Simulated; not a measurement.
# CuGa15P16, PBE +U: a self-consistent calculation at fixed positions

Program: an electronic-structure code (development build), plane waves with its own PAW datasets. The cell is a crystal's, with a point defect. It was generated, and needn't be a real material.

## Input

Lengths are in Å, energies in eV and positions fractional. Keys for the starting density, mixing and convergence are left out.

```yaml
crystal:
  lattice:
    - [-5.49878186, 5.49878186, 5.49878186]
    - [5.49878186, -5.49878186, 5.49878186]
    - [5.49878186, 5.49878186, -5.49878186]
  atoms:
    - { symbol: Cu, position: [0.0, 0.0, 0.0], spin: 2.0 }
    - { symbol: Ga, position: [0.0, 0.25, 0.75] }
    - { symbol: Ga, position: [0.0, 0.5, 0.5] }
    - { symbol: Ga, position: [0.0, 0.75, 0.25] }
    - { symbol: Ga, position: [0.25, 0.0, 0.75] }
    - { symbol: Ga, position: [0.25, 0.25, 0.5] }
    - { symbol: Ga, position: [0.25, 0.5, 0.25] }
    - { symbol: Ga, position: [0.25, 0.75, 0.0] }
    - { symbol: Ga, position: [0.5, 0.0, 0.5] }
    - { symbol: Ga, position: [0.5, 0.25, 0.25] }
    - { symbol: Ga, position: [0.5, 0.5, 0.0] }
    - { symbol: Ga, position: [0.5, 0.75, 0.75] }
    - { symbol: Ga, position: [0.75, 0.0, 0.25] }
    - { symbol: Ga, position: [0.75, 0.25, 0.0] }
    - { symbol: Ga, position: [0.75, 0.5, 0.75] }
    - { symbol: Ga, position: [0.75, 0.75, 0.5] }
    - { symbol: P, position: [0.255160746, 0.255160746, 0.255160746] }
    - { symbol: P, position: [0.25, 0.5, 0.0] }
    - { symbol: P, position: [0.25, 0.75, 0.75] }
    - { symbol: P, position: [0.25, 0.0, 0.5] }
    - { symbol: P, position: [0.5, 0.25, 0.0] }
    - { symbol: P, position: [0.5, 0.5, 0.75] }
    - { symbol: P, position: [0.5, 0.75, 0.5] }
    - { symbol: P, position: [0.5, 0.0, 0.25] }
    - { symbol: P, position: [0.75, 0.25, 0.75] }
    - { symbol: P, position: [0.75, 0.5, 0.5] }
    - { symbol: P, position: [0.75, 0.75, 0.25] }
    - { symbol: P, position: [0.744839254, 0.0, 0.0] }
    - { symbol: P, position: [0.0, 0.25, 0.5] }
    - { symbol: P, position: [0.0, 0.5, 0.25] }
    - { symbol: P, position: [0.0, 0.744839254, 0.0] }
    - { symbol: P, position: [0.0, 0.0, 0.744839254] }
kpoints:
  mp_grid: { grid: [3, 3, 3], shift: [0.5, 0.5, 0.5] }
magnetization:
  spin_polarized: true
scf:
  occupations: { method: fermi_dirac }
hamiltonian:
  pseudopotentials: { kind: paw }
  xc: pbe
  hubbard:
    projectors: all-electron-ortho-atomic
    sites: [{ species: Cu, l: d, u_eff: 2.44 }]
basis:
  ecutwfc: 420
```

## Result

- Free energy: -75472.6477 eV per cell, -2358.5202 eV per atom (its zero depends on the PAW datasets)
- Energy extrapolated to zero smearing: -75472.5335 eV per cell
- Valence electrons: 294
- k-points at the start of the run: 4
- Spin: collinear, with every site's spin moment under 0.01 μB

Electrons near each atom are the smooth valence density's integral over a sphere (radii in Å: Cu 1.40, Ga 1.40, P 1.39). The spheres may overlap, only waves up to 11 Å⁻¹ are summed, and the values aren't ionic charges.

| Atom | Electrons |
|---|---|
| Cu 1 | 18.53 |
| Ga 2 | 12.26 |
| Ga 3 | 12.26 |
| Ga 4 | 12.26 |
| Ga 5 | 12.26 |
| Ga 6 | 12.26 |
| Ga 7 | 12.26 |
| Ga 8 | 12.26 |
| Ga 9 | 12.26 |
| Ga 10 | 12.26 |
| Ga 11 | 12.26 |
| Ga 12 | 12.26 |
| Ga 13 | 12.26 |
| Ga 14 | 12.26 |
| Ga 15 | 12.26 |
| Ga 16 | 12.26 |
| P 17 | 4.56 |
| P 18 | 4.62 |
| P 19 | 4.62 |
| P 20 | 4.62 |
| P 21 | 4.62 |
| P 22 | 4.62 |
| P 23 | 4.62 |
| P 24 | 4.62 |
| P 25 | 4.62 |
| P 26 | 4.62 |
| P 27 | 4.62 |
| P 28 | 4.56 |
| P 29 | 4.62 |
| P 30 | 4.62 |
| P 31 | 4.56 |
| P 32 | 4.56 |

Eigenvalues of the Hubbard occupation matrices (spin up; spin down):

- Cu 1 3d: 0.96 0.96 0.96 0.99 0.99; 0.96 0.96 0.96 0.99 0.99

Long-wave Fourier components of the smooth valence density, as its integral over the cell times exp(-iG·r), in electrons:

| h k l | d, Å | Re | Im |
|---|---|---|---|
| 0 0 1 | 7.777 | 5.80 | 0.00 |
| 0 1 0 | 7.777 | 5.80 | 0.00 |
| 0 1 -1 | 7.777 | 5.80 | 0.00 |
| 1 0 0 | 7.777 | 5.80 | 0.00 |
| 1 0 -1 | 7.777 | 5.80 | 0.00 |
| 1 -1 0 | 7.777 | 5.80 | 0.00 |
| 1 1 -1 | 5.499 | 5.53 | 0.00 |
| 1 -1 1 | 5.499 | 5.53 | 0.00 |
| 1 -1 -1 | 5.499 | 5.53 | 0.00 |
| 0 1 1 | 4.490 | 5.74 | 0.22 |
| 0 1 -2 | 4.490 | 5.74 | 0.22 |
| 0 2 -1 | 4.490 | 5.74 | -0.22 |
| 1 0 1 | 4.490 | 5.74 | 0.22 |
| 1 0 -2 | 4.490 | 5.74 | 0.22 |

This state isn't known to be the ground state.
